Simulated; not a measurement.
# NCH5, a composed functional: a self-consistent calculation at fixed positions

Program: an electronic-structure code (development build), plane waves with its own PAW datasets. The system is an isolated atom, molecule or cluster in a periodic box.

## Input

Lengths are in Å, energies in eV and positions fractional. Keys for the starting density, mixing and convergence are left out.

```yaml
crystal:
  lattice:
    - [10.168921, 0.0, 0.0]
    - [0.0, 9.048774, 0.0]
    - [0.0, 0.0, 9.665953]
  atoms:
    - { symbol: "N", position: [0.441017412, 0.502573957, 0.449645646] }
    - { symbol: C, position: [0.552104121, 0.522232694, 0.566440626] }
    - { symbol: H, position: [0.363104763, 0.465745661, 0.505130839] }
    - { symbol: H, position: [0.459812175, 0.408053472, 0.381998929] }
    - { symbol: H, position: [0.636895237, 0.523915391, 0.50030065] }
    - { symbol: H, position: [0.526540265, 0.591946528, 0.618001071] }
    - { symbol: H, position: [0.556531301, 0.410764113, 0.615517452] }
kpoints:
  mp_grid: { grid: [1, 1, 1], shift: [0, 0, 0] }
magnetization:
  spin_polarized: false
scf:
  occupations: { method: fermi_dirac }
hamiltonian:
  pseudopotentials: { kind: paw }
  xc:
    exchange: pbe
    correlation: pbe
    exx: { coeff: 0.235, omega: 0.13 }
basis:
  ecutwfc: 420
```

## Result

- Free energy: -713.3054 eV per cell, -101.9008 eV per atom (its zero depends on the PAW datasets)
- Valence electrons: 14
- k-points at the start of the run: 1
- Spin: not polarised

Electrons near each atom are the smooth valence density's integral over a sphere (radii in Å: N 1.02, C 1.06, H 0.66). The spheres may overlap, only waves up to 11 Å⁻¹ are summed, and the values aren't ionic charges.

| Atom | Electrons |
|---|---|
| N 1 | 5.25 |
| C 2 | 4.75 |
| H 3 | 0.99 |
| H 4 | 0.84 |
| H 5 | 0.90 |
| H 6 | 1.26 |
| H 7 | 0.86 |

Long-wave Fourier components of the smooth valence density, as its integral over the cell times exp(-iG·r), in electrons:

| h k l | d, Å | Re | Im |
|---|---|---|---|
| 1 0 0 | 10.169 | -12.2 | -0.31 |
| 0 0 1 | 9.666 | -12.1 | 0.61 |
| 0 1 0 | 9.049 | -12.8 | 0.21 |
| 1 0 1 | 7.006 | 8.92 | -0.20 |
| 1 0 -1 | 7.006 | 12.0 | 0.95 |
| 1 1 0 | 6.760 | 10.8 | 0.14 |
| 1 -1 0 | 6.760 | 11.5 | 0.53 |
| 0 1 1 | 6.606 | 10.7 | -0.71 |
| 0 1 -1 | 6.606 | 11.5 | 0.25 |
| 1 1 1 | 5.540 | -7.51 | 0.29 |
| 1 1 -1 | 5.540 | -11.0 | -0.64 |
| 1 -1 1 | 5.540 | -8.92 | -0.16 |
| 1 -1 -1 | 5.540 | -10.9 | -1.03 |
| 2 0 0 | 5.085 | 7.84 | 0.55 |

This state isn't known to be the ground state.
